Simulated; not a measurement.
# Mg2C2O6, PBE: a self-consistent calculation at fixed positions

Program: an electronic-structure code (development build), plane waves with its own PAW datasets. The cell is a slab in vacuum. It was generated, and needn't be a real material.

## Input

Lengths are in Å, energies in eV and positions fractional. Keys for the starting density, mixing and convergence are left out.

```yaml
crystal:
  lattice:
    - [5.544678, 0.0, 0.0]
    - [-1.843632, -4.134678, 0.0]
    - [0.0, 0.0, 15.10302]
  atoms:
    - { symbol: Mg, position: [0.879767, 0.257205, 0.161281] }
    - { symbol: Mg, position: [0.474296, 0.556881, 0.033804] }
    - { symbol: C, position: [0.575593, 0.5864, 0.225421] }
    - { symbol: C, position: [0.180225, 0.90437, 0.094863] }
    - { symbol: O, position: [0.725724, 0.055928, 0.038511] }
    - { symbol: O, position: [0.576568, 0.880442, 0.225141] }
    - { symbol: O, position: [0.623983, 0.493262, 0.155274] }
    - { symbol: O, position: [0.226348, 0.077768, 0.027905] }
    - { symbol: O, position: [0.187417, 0.643319, 0.100921] }
    - { symbol: O, position: [0.120667, 0.013025, 0.167057] }
kpoints:
  mp_grid: { grid: [4, 4, 1], shift: [0.5, 0.5, 0.0] }
magnetization:
  spin_polarized: false
scf:
  occupations: { method: cold, width: 0.2973 }
  lower_state_search: "off"
hamiltonian:
  pseudopotentials: { kind: paw }
  xc: pbe
basis:
  ecutwfc: 420
```

## Result

- Free energy: -7750.9304 eV per cell, -775.0930 eV per atom (its zero depends on the PAW datasets)
- Energy extrapolated to zero smearing: -7750.9225 eV per cell
- Valence electrons: 64
- k-points at the start of the run: 8
- Spin: not polarised

Electrons near each atom are the smooth valence density's integral over a sphere (radii in Å: Mg 1.40, C 1.06, O 0.95). The spheres may overlap, only waves up to 11 Å⁻¹ are summed, and the values aren't ionic charges.

| Atom | Electrons |
|---|---|
| Mg 1 | 9.38 |
| Mg 2 | 9.19 |
| C 3 | 5.14 |
| C 4 | 6.51 |
| O 5 | 5.45 |
| O 6 | 5.79 |
| O 7 | 6.05 |
| O 8 | 6.01 |
| O 9 | 6.15 |
| O 10 | 5.97 |

Long-wave Fourier components of the smooth valence density, as its integral over the cell times exp(-iG·r), in electrons:

| h k l | d, Å | Re | Im |
|---|---|---|---|
| 0 0 1 | 15.103 | 42.1 | -38.3 |
| 0 0 2 | 7.551 | 4.05 | -38.7 |
| 1 0 0 | 5.064 | -6.17 | 0.55 |
| 0 0 3 | 5.034 | -9.72 | -14.0 |
| 1 0 1 | 4.801 | 0.78 | -1.78 |
| 1 0 -1 | 4.801 | -7.29 | -5.63 |
| 1 0 2 | 4.206 | -2.87 | -11.7 |
| 1 0 -2 | 4.206 | -1.85 | -6.53 |
| 0 1 0 | 4.135 | 2.65 | 0.41 |
| 1 -1 0 | 4.131 | 4.85 | 6.66 |
| 0 1 1 | 3.988 | 1.83 | -2.01 |
| 0 1 -1 | 3.988 | 0.64 | 0.39 |
| 1 -1 1 | 3.985 | 8.13 | 2.35 |
| 1 -1 -1 | 3.985 | -0.34 | 4.04 |

This state isn't known to be the ground state.
